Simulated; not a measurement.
# Cd2Pd6O8, r2SCAN: a self-consistent calculation at fixed positions

Program: an electronic-structure code (development build), plane waves with its own PAW datasets. The cell is strained, with displaced atoms. It was generated, and needn't be a real material.

## Input

Lengths are in Å, energies in eV and positions fractional. Keys for the starting density, mixing and convergence are left out.

```yaml
crystal:
  lattice:
    - [5.876229, -0.006303, -0.004869]
    - [-0.006303, 5.835999, -0.046668]
    - [-0.004869, -0.046668, 5.795156]
  atoms:
    - { symbol: Cd, position: [0.982835, 0.997333, 0.005925] }
    - { symbol: Cd, position: [0.504579, 0.499329, 0.496994] }
    - { symbol: Pd, position: [0.240028, 0.995214, 0.493867] }
    - { symbol: Pd, position: [0.510194, 0.751673, 0.016593] }
    - { symbol: Pd, position: [0.752236, 0.991004, 0.500471] }
    - { symbol: Pd, position: [0.492208, 0.244178, 0.999133] }
    - { symbol: Pd, position: [0.997163, 0.501301, 0.754223] }
    - { symbol: Pd, position: [0.996008, 0.499003, 0.249435] }
    - { symbol: O, position: [0.240918, 0.251192, 0.244854] }
    - { symbol: O, position: [0.259204, 0.749274, 0.745089] }
    - { symbol: O, position: [0.761466, 0.748678, 0.243509] }
    - { symbol: O, position: [0.748409, 0.24866, 0.759079] }
    - { symbol: O, position: [0.751027, 0.751095, 0.757246] }
    - { symbol: O, position: [0.753184, 0.253482, 0.249325] }
    - { symbol: O, position: [0.252416, 0.255266, 0.74828] }
    - { symbol: O, position: [0.25022, 0.757736, 0.243079] }
kpoints:
  mp_grid: { grid: [3, 3, 3], shift: [0.0, 0.5, 0.5] }
magnetization:
  spin_polarized: false
scf:
  occupations: { method: fermi_dirac }
  lower_state_search: "off"
hamiltonian:
  pseudopotentials: { kind: paw }
  xc: r2scan
basis:
  ecutwfc: 500
```

## Result

- Free energy: -62990.2619 eV per cell, -3936.8914 eV per atom (its zero depends on the PAW datasets)
- Energy extrapolated to zero smearing: -62990.2159 eV per cell
- Valence electrons: 196
- k-points at the start of the run: 14
- Spin: not polarised

Electrons near each atom are the smooth valence density's integral over a sphere (radii in Å: Cd 1.40, Pd 1.40, O 0.95). The spheres may overlap, only waves up to 11 Å⁻¹ are summed, and the values aren't ionic charges.

| Atom | Electrons |
|---|---|
| Cd 1 | 18.49 |
| Cd 2 | 18.44 |
| Pd 3 | 17.45 |
| Pd 4 | 17.52 |
| Pd 5 | 17.40 |
| Pd 6 | 17.47 |
| Pd 7 | 17.40 |
| Pd 8 | 17.52 |
| O 9 | 5.65 |
| O 10 | 5.60 |
| O 11 | 5.71 |
| O 12 | 5.64 |
| O 13 | 5.66 |
| O 14 | 5.64 |
| O 15 | 5.64 |
| O 16 | 5.67 |

Long-wave Fourier components of the smooth valence density, as its integral over the cell times exp(-iG·r), in electrons:

| h k l | d, Å | Re | Im |
|---|---|---|---|
| 1 0 0 | 5.876 | 1.57 | 3.33 |
| 0 1 0 | 5.835 | 0.65 | 1.60 |
| 0 0 1 | 5.795 | 1.41 | -3.07 |
| 0 1 -1 | 4.145 | 2.53 | 0.12 |
| 1 -1 0 | 4.145 | 5.83 | 0.32 |
| 1 1 0 | 4.136 | 1.94 | 0.80 |
| 1 0 -1 | 4.129 | 3.26 | 2.10 |
| 1 0 1 | 4.122 | 2.65 | 1.92 |
| 0 1 1 | 4.079 | 5.15 | -1.83 |
| 1 -1 1 | 3.388 | -0.45 | 0.82 |
| 1 1 -1 | 3.387 | -0.69 | 2.92 |
| 1 -1 -1 | 3.355 | -1.04 | 2.51 |
| 1 1 1 | 3.347 | -5.85 | 1.36 |
| 2 0 0 | 2.938 | 14.5 | 2.56 |

This state isn't known to be the ground state.
